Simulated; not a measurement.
# K2Te, PBE: a self-consistent calculation at fixed positions

Program: an electronic-structure code (development build), plane waves with its own PAW datasets. The cell is a known structure type with other elements put in, at an estimated volume. It was generated, and needn't be a real material.

## Input

Lengths are in Å, energies in eV and positions fractional. Keys for the starting density, mixing and convergence are left out.

```yaml
crystal:
  lattice:
    - [0.0, 4.165417, 4.165417]
    - [4.165417, 0.0, 4.165417]
    - [4.165417, 4.165417, 0.0]
  atoms:
    - { symbol: K, position: [0.25, 0.25, 0.25] }
    - { symbol: K, position: [0.75, 0.75, 0.75] }
    - { symbol: Te, position: [0.0, 0.0, 0.0] }
kpoints:
  mp_grid: { grid: [4, 4, 4], shift: [0.0, 0.0, 0.0] }
magnetization:
  spin_polarized: false
scf:
  occupations: { method: fermi_dirac, width: 0.0428 }
  lower_state_search: "off"
hamiltonian:
  pseudopotentials: { kind: paw }
  xc: pbe
basis:
  ecutwfc: 420
```

## Result

- Free energy: -10058.6268 eV per cell, -3352.8756 eV per atom (its zero depends on the PAW datasets)
- Energy extrapolated to zero smearing: -10058.6268 eV per cell
- Valence electrons: 34
- k-points at the start of the run: 8
- Spin: not polarised

Electrons near each atom are the smooth valence density's integral over a sphere (radii in Å: K 1.40, Te 1.40). The spheres may overlap, only waves up to 11 Å⁻¹ are summed, and the values aren't ionic charges.

| Atom | Electrons |
|---|---|
| K 1 | 7.82 |
| K 2 | 7.82 |
| Te 3 | 14.13 |

Long-wave Fourier components of the smooth valence density, as its integral over the cell times exp(-iG·r), in electrons:

| h k l | d, Å | Re | Im |
|---|---|---|---|
| 0 0 1 | 4.810 | 13.0 | 0.00 |
| 0 1 0 | 4.810 | 13.0 | 0.00 |
| 1 0 0 | 4.810 | 13.0 | 0.00 |
| 1 1 1 | 4.810 | 13.0 | 0.00 |
| 0 1 1 | 4.165 | -0.71 | 0.00 |
| 1 0 1 | 4.165 | -0.71 | 0.00 |
| 1 1 0 | 4.165 | -0.71 | 0.00 |
| 0 1 -1 | 2.945 | 19.1 | 0.00 |
| 1 0 -1 | 2.945 | 19.1 | 0.00 |
| 1 1 2 | 2.945 | 19.1 | 0.00 |
| 1 2 1 | 2.945 | 19.1 | 0.00 |
| 1 -1 0 | 2.945 | 19.1 | 0.00 |
| 2 1 1 | 2.945 | 19.1 | 0.00 |
| 0 1 2 | 2.512 | 7.75 | 0.00 |

This state isn't known to be the ground state.
